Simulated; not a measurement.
# Ni2O6La2, PBE +U: a self-consistent calculation at fixed positions

Program: an electronic-structure code (development build), plane waves with its own PAW datasets. The cell is a known structure type with other elements put in, at an estimated volume. It was generated, and needn't be a real material.

## Input

Lengths are in Å, energies in eV and positions fractional. Keys for the starting density, mixing and convergence are left out.

```yaml
crystal:
  lattice:
    - [0.0, 3.82486854, 3.82486854]
    - [3.82486854, 0.0, 3.82486854]
    - [3.82486854, 3.82486854, 0.0]
  atoms:
    - { symbol: Ni, position: [0.0, 0.0, 0.0], spin: 3.0 }
    - { symbol: Ni, position: [0.5, 0.5, 0.5], spin: 3.0 }
    - { symbol: O, position: [0.75, 0.25, 0.25] }
    - { symbol: O, position: [0.25, 0.75, 0.75] }
    - { symbol: O, position: [0.25, 0.75, 0.25] }
    - { symbol: O, position: [0.75, 0.25, 0.75] }
    - { symbol: O, position: [0.25, 0.25, 0.75] }
    - { symbol: O, position: [0.75, 0.75, 0.25] }
    - { symbol: La, position: [0.25, 0.25, 0.25] }
    - { symbol: La, position: [0.75, 0.75, 0.75] }
kpoints:
  mp_grid: { grid: [4, 4, 4], shift: [0.0, 0.0, 0.0] }
magnetization:
  spin_polarized: true
scf:
  occupations: { method: fermi_dirac, width: 0.0113 }
hamiltonian:
  pseudopotentials: { kind: paw }
  xc: pbe
  hubbard:
    projectors: all-electron-ortho-atomic
    sites: [{ species: Ni, l: d, u_eff: 4.51 }]
basis:
  ecutwfc: 420
```

## Result

- Free energy: -27586.8474 eV per cell, -2758.6847 eV per atom (its zero depends on the PAW datasets)
- Energy extrapolated to zero smearing: -27586.8454 eV per cell
- Valence electrons: 94
- k-points at the start of the run: 8
- Spin: collinear
- Total spin moment of the cell: about 2.0 μB

Electrons near each atom are the smooth valence density's integral over a sphere (radii in Å: Ni 1.38, O 0.95, La 1.40). The spheres may overlap, only waves up to 11 Å⁻¹ are summed, and the values aren't ionic charges. The spin moments are the program's own, from other spheres that don't overlap.

| Atom | Electrons | Spin moment, μB |
|---|---|---|
| Ni 1 | 18.71 | 1.16 |
| Ni 2 | 18.71 | 1.16 |
| O 3 | 5.69 | -0.07 |
| O 4 | 5.69 | -0.07 |
| O 5 | 5.69 | -0.07 |
| O 6 | 5.69 | -0.07 |
| O 7 | 5.69 | -0.07 |
| O 8 | 5.69 | -0.07 |
| La 9 | 8.15 | 0.00 |
| La 10 | 8.15 | 0.00 |

Long-wave Fourier components of the smooth valence density, as its integral over the cell times exp(-iG·r), in electrons:

| h k l | d, Å | Re | Im |
|---|---|---|---|
| 0 1 1 | 3.825 | 28.4 | 0.00 |
| 1 0 1 | 3.825 | 28.4 | 0.00 |
| 1 1 0 | 3.825 | 28.4 | 0.00 |
| 0 1 -1 | 2.705 | 23.7 | 0.00 |
| 1 0 -1 | 2.705 | 23.7 | 0.00 |
| 1 1 2 | 2.705 | 23.7 | 0.00 |
| 1 2 1 | 2.705 | 23.7 | 0.00 |
| 1 -1 0 | 2.705 | 23.7 | 0.00 |
| 2 1 1 | 2.705 | 23.7 | 0.00 |
| 0 0 2 | 2.208 | -2.12 | 0.00 |
| 0 2 0 | 2.208 | -2.12 | 0.00 |
| 2 0 0 | 2.208 | -2.12 | 0.00 |
| 2 2 2 | 2.208 | -2.12 | 0.00 |
| 0 2 2 | 1.912 | 39.3 | 0.00 |

This state isn't known to be the ground state.
